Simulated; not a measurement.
# Sr2Cu2O4, r2SCAN: a self-consistent calculation at fixed positions

Program: an electronic-structure code (development build), plane waves with its own PAW datasets. The cell matches entry 2002258 of the Crystallography Open Database, at 0.985 times its volume per atom.

## Input

Lengths are in Å, energies in eV and positions fractional. Keys for the starting density, mixing and convergence are left out.

```yaml
crystal:
  lattice:
    - [1.77333495, 8.12102843, 0.0]
    - [1.77333495, -8.12102843, 0.0]
    - [0.0, 0.0, -3.90083945]
  atoms:
    - { symbol: Sr, position: [0.3314, 0.6686, 0.75] }
    - { symbol: Sr, position: [0.6686, 0.3314, 0.25] }
    - { symbol: Cu, position: [0.061, 0.939, 0.75], spin: 1.0 }
    - { symbol: Cu, position: [0.939, 0.061, 0.25], spin: 1.0 }
    - { symbol: O, position: [0.945, 0.055, 0.75] }
    - { symbol: O, position: [0.055, 0.945, 0.25] }
    - { symbol: O, position: [0.178, 0.822, 0.75] }
    - { symbol: O, position: [0.822, 0.178, 0.25] }
kpoints:
  mp_grid: { grid: [5, 5, 5], shift: [0.5, 0.5, 0.0] }
magnetization:
  spin_polarized: true
scf:
  occupations: { method: gaussian, width: 0.0198 }
hamiltonian:
  pseudopotentials: { kind: paw }
  xc: r2scan
basis:
  ecutwfc: 500
```

## Result

- Free energy: -22651.9491 eV per cell, -2831.4936 eV per atom (its zero depends on the PAW datasets)
- Energy extrapolated to zero smearing: -22651.9491 eV per cell
- Valence electrons: 82
- k-points at the start of the run: 27
- Spin: collinear
- Total spin moment of the cell: about 0.4 μB

Electrons near each atom are the smooth valence density's integral over a sphere (radii in Å: Sr 1.40, Cu 1.40, O 0.95). The spheres may overlap, only waves up to 11 Å⁻¹ are summed, and the values aren't ionic charges. The spin moments are the program's own, from other spheres that don't overlap.

| Atom | Electrons | Spin moment, μB |
|---|---|---|
| Sr 1 | 8.12 | 0.00 |
| Sr 2 | 8.12 | 0.00 |
| Cu 3 | 19.30 | 0.12 |
| Cu 4 | 19.30 | 0.12 |
| O 5 | 5.71 | 0.05 |
| O 6 | 5.71 | 0.05 |
| O 7 | 5.69 | 0.02 |
| O 8 | 5.69 | 0.02 |

Long-wave Fourier components of the smooth valence density, as its integral over the cell times exp(-iG·r), in electrons:

| h k l | d, Å | Re | Im |
|---|---|---|---|
| 1 -1 0 | 8.121 | 18.8 | 0.00 |
| 2 -2 0 | 4.061 | -5.08 | 0.00 |
| 1 -1 1 | 3.516 | 13.5 | 0.00 |
| 1 -1 -1 | 3.516 | -13.5 | 0.00 |
| 0 1 0 | 3.465 | 36.6 | 0.00 |
| 1 0 0 | 3.465 | 36.6 | 0.00 |
| 1 -2 0 | 2.967 | 16.6 | 0.00 |
| 2 -1 0 | 2.967 | 16.6 | 0.00 |
| 2 -2 1 | 2.813 | 18.7 | 0.00 |
| 2 -2 -1 | 2.813 | -18.7 | 0.00 |
| 3 -3 0 | 2.707 | -6.51 | 0.00 |
| 0 1 1 | 2.591 | -21.4 | 0.00 |
| 0 1 -1 | 2.591 | 21.4 | 0.00 |
| 1 0 1 | 2.591 | 21.4 | 0.00 |

This state isn't known to be the ground state.
